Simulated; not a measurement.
# Cd24Lu8, a composed functional: a self-consistent calculation at fixed positions

Program: an electronic-structure code (development build), plane waves with its own PAW datasets. The cell is a slab in vacuum. It was generated, and needn't be a real material.

## Input

Lengths are in Å, energies in eV and positions fractional. Keys for the starting density, mixing and convergence are left out.

```yaml
crystal:
  lattice:
    - [4.268221, 0.0, 0.0]
    - [-0.062542, 6.535588, 0.0]
    - [0.0, 0.0, 42.51028828]
  atoms:
    - { symbol: Cd, position: [0.504893, 0.375838, 0.24917813] }
    - { symbol: Cd, position: [0.363748, 0.896641, 0.33013728] }
    - { symbol: Cd, position: [0.415053, 0.358989, 0.40753615] }
    - { symbol: Cd, position: [0.359237, 0.847723, 0.48650386] }
    - { symbol: Cd, position: [0.266723, 0.386456, 0.56447102] }
    - { symbol: Cd, position: [0.235925, 0.830807, 0.64399253] }
    - { symbol: Cd, position: [0.205882, 0.360497, 0.72044881] }
    - { symbol: Cd, position: [0.148661, 0.810295, 0.8000484] }
    - { symbol: Cd, position: [0.457397, 0.884196, 0.24690979] }
    - { symbol: Cd, position: [0.419723, 0.378621, 0.32606827] }
    - { symbol: Cd, position: [0.364656, 0.845969, 0.40303408] }
    - { symbol: Cd, position: [0.358922, 0.343162, 0.48780224] }
    - { symbol: Cd, position: [0.281145, 0.865595, 0.5654772] }
    - { symbol: Cd, position: [0.235764, 0.336413, 0.64519593] }
    - { symbol: Cd, position: [0.171335, 0.833161, 0.72159425] }
    - { symbol: Cd, position: [0.186243, 0.357586, 0.79885386] }
    - { symbol: Cd, position: [0.045387, 0.654784, 0.20991443] }
    - { symbol: Cd, position: [0.948851, 0.122306, 0.29353956] }
    - { symbol: Cd, position: [0.845489, 0.650176, 0.36134266] }
    - { symbol: Cd, position: [0.86675, 0.100654, 0.44989648] }
    - { symbol: Cd, position: [0.809971, 0.620041, 0.51963467] }
    - { symbol: Cd, position: [0.777919, 0.1204, 0.60176099] }
    - { symbol: Cd, position: [0.786234, 0.625892, 0.67959373] }
    - { symbol: Cd, position: [0.703225, 0.118634, 0.75592202] }
    - { symbol: Lu, position: [0.026, 0.117321, 0.1999516] }
    - { symbol: Lu, position: [0.897227, 0.582907, 0.28981346] }
    - { symbol: Lu, position: [0.875078, 0.10921, 0.36643556] }
    - { symbol: Lu, position: [0.796838, 0.589936, 0.44758548] }
    - { symbol: Lu, position: [0.79913, 0.108153, 0.5233664] }
    - { symbol: Lu, position: [0.737108, 0.624392, 0.60138428] }
    - { symbol: Lu, position: [0.704302, 0.132264, 0.68155055] }
    - { symbol: Lu, position: [0.694709, 0.628182, 0.75704089] }
kpoints:
  mp_grid: { grid: [4, 3, 1], shift: [0.5, 0.0, 0.0] }
magnetization:
  spin_polarized: false
scf:
  occupations: { method: fermi_dirac }
  lower_state_search: "off"
hamiltonian:
  pseudopotentials: { kind: paw }
  xc: { exchange: r2scan, correlation: pbesol }
efield:
  axis: 3
  dipole_correction: true
  amplitude: -0.114
basis:
  ecutwfc: 500
```

## Result

- Free energy: -316688.4186 eV per cell, -9896.5131 eV per atom (its zero depends on the PAW datasets)
- Energy extrapolated to zero smearing: -316688.0977 eV per cell
- Valence electrons: 680
- k-points at the start of the run: 6
- Spin: not polarised

Electrons near each atom are the smooth valence density's integral over a sphere (radii in Å: Cd 1.40, Lu 1.40). The spheres may overlap, only waves up to 11 Å⁻¹ are summed, and the values aren't ionic charges.

| Atom | Electrons |
|---|---|
| Cd 1 | 18.77 |
| Cd 2 | 18.86 |
| Cd 3 | 18.79 |
| Cd 4 | 18.84 |
| Cd 5 | 18.78 |
| Cd 6 | 18.81 |
| Cd 7 | 18.83 |
| Cd 8 | 18.68 |
| Cd 9 | 18.73 |
| Cd 10 | 18.86 |
| Cd 11 | 18.77 |
| Cd 12 | 18.85 |
| Cd 13 | 18.80 |
| Cd 14 | 18.81 |
| Cd 15 | 18.86 |
| Cd 16 | 18.64 |
| Cd 17 | 18.70 |
| Cd 18 | 18.80 |
| Cd 19 | 18.81 |
| Cd 20 | 18.75 |
| Cd 21 | 18.80 |
| Cd 22 | 18.74 |
| Cd 23 | 18.83 |
| Cd 24 | 18.74 |
| Lu 25 | 22.60 |
| Lu 26 | 22.84 |
| Lu 27 | 22.82 |
| Lu 28 | 22.81 |
| Lu 29 | 22.80 |
| Lu 30 | 22.79 |
| Lu 31 | 22.80 |
| Lu 32 | 22.82 |

Long-wave Fourier components of the smooth valence density, as its integral over the cell times exp(-iG·r), in electrons:

| h k l | d, Å | Re | Im |
|---|---|---|---|
| 0 0 1 | 42.510 | -316 | 7.81 |
| 0 0 2 | 21.255 | -123 | 0.73 |
| 0 0 3 | 14.170 | 40.5 | -5.56 |
| 0 0 4 | 10.628 | 83.5 | -5.17 |
| 0 0 5 | 8.502 | 16.2 | 11.4 |
| 0 0 6 | 7.085 | -12.4 | -0.20 |
| 0 1 0 | 6.536 | -4.38 | 7.12 |
| 0 1 1 | 6.460 | -7.15 | -14.1 |
| 0 1 -1 | 6.460 | 9.47 | 11.3 |
| 0 1 2 | 6.247 | 3.27 | -7.32 |
| 0 1 -2 | 6.247 | 7.82 | 1.10 |
| 0 0 7 | 6.073 | -52.2 | -14.8 |
| 0 1 3 | 5.935 | 1.60 | -1.70 |
| 0 1 -3 | 5.935 | -4.44 | -4.58 |

This state isn't known to be the ground state.
